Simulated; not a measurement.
# ZrB12, PBEsol: a self-consistent calculation at fixed positions

Program: an electronic-structure code (development build), plane waves with its own PAW datasets. The cell matches entry 8100740 of the Crystallography Open Database, at 1.026 times its volume per atom.

## Input

Lengths are in Å, energies in eV and positions fractional. Keys for the starting density, mixing and convergence are left out.

```yaml
crystal:
  lattice:
    - [0.0, 3.73373047, 3.73373047]
    - [3.73373047, 0.0, 3.73373047]
    - [3.73373047, 3.73373047, 0.0]
  atoms:
    - { symbol: Zr, position: [0.0, 0.0, 0.0] }
    - { symbol: B, position: [0.83964, 0.5, 0.5] }
    - { symbol: B, position: [0.83964, 0.5, 0.16036] }
    - { symbol: B, position: [0.5, 0.83964, 0.16036] }
    - { symbol: B, position: [0.5, 0.83964, 0.5] }
    - { symbol: B, position: [0.16036, 0.5, 0.5] }
    - { symbol: B, position: [0.5, 0.16036, 0.5] }
    - { symbol: B, position: [0.5, 0.16036, 0.83964] }
    - { symbol: B, position: [0.16036, 0.5, 0.83964] }
    - { symbol: B, position: [0.16036, 0.83964, 0.5] }
    - { symbol: B, position: [0.5, 0.5, 0.83964] }
    - { symbol: B, position: [0.5, 0.5, 0.16036] }
    - { symbol: B, position: [0.83964, 0.16036, 0.5] }
kpoints:
  mp_grid: { grid: [4, 4, 4], shift: [0.0, 0.0, 0.0] }
magnetization:
  spin_polarized: false
scf:
  occupations: { method: fermi_dirac }
  lower_state_search: "off"
hamiltonian:
  pseudopotentials: { kind: paw }
  xc: pbesol
basis:
  ecutwfc: 420
```

## Result

- Free energy: -5963.5521 eV per cell, -458.7348 eV per atom (its zero depends on the PAW datasets)
- Energy extrapolated to zero smearing: -5963.5362 eV per cell
- Valence electrons: 48
- k-points at the start of the run: 8
- Spin: not polarised

Electrons near each atom are the smooth valence density's integral over a sphere (radii in Å: Zr 1.40, B 1.15). The spheres may overlap, only waves up to 11 Å⁻¹ are summed, and the values aren't ionic charges.

| Atom | Electrons |
|---|---|
| Zr 1 | 9.95 |
| B 2 | 3.44 |
| B 3 | 3.44 |
| B 4 | 3.44 |
| B 5 | 3.44 |
| B 6 | 3.44 |
| B 7 | 3.44 |
| B 8 | 3.44 |
| B 9 | 3.44 |
| B 10 | 3.44 |
| B 11 | 3.44 |
| B 12 | 3.44 |
| B 13 | 3.44 |

Long-wave Fourier components of the smooth valence density, as its integral over the cell times exp(-iG·r), in electrons:

| h k l | d, Å | Re | Im |
|---|---|---|---|
| 0 0 1 | 4.311 | 2.40 | 0.00 |
| 0 1 0 | 4.311 | 2.40 | 0.00 |
| 1 0 0 | 4.311 | 2.40 | 0.00 |
| 1 1 1 | 4.311 | 2.40 | 0.00 |
| 0 1 1 | 3.734 | 6.67 | 0.00 |
| 1 0 1 | 3.734 | 6.67 | 0.00 |
| 1 1 0 | 3.734 | 6.67 | 0.00 |
| 0 1 -1 | 2.640 | 1.40 | 0.00 |
| 1 0 -1 | 2.640 | 1.40 | 0.00 |
| 1 1 2 | 2.640 | 1.40 | 0.00 |
| 1 2 1 | 2.640 | 1.40 | 0.00 |
| 1 -1 0 | 2.640 | 1.40 | 0.00 |
| 2 1 1 | 2.640 | 1.40 | 0.00 |
| 0 1 2 | 2.252 | 6.15 | 0.00 |

This state isn't known to be the ground state.
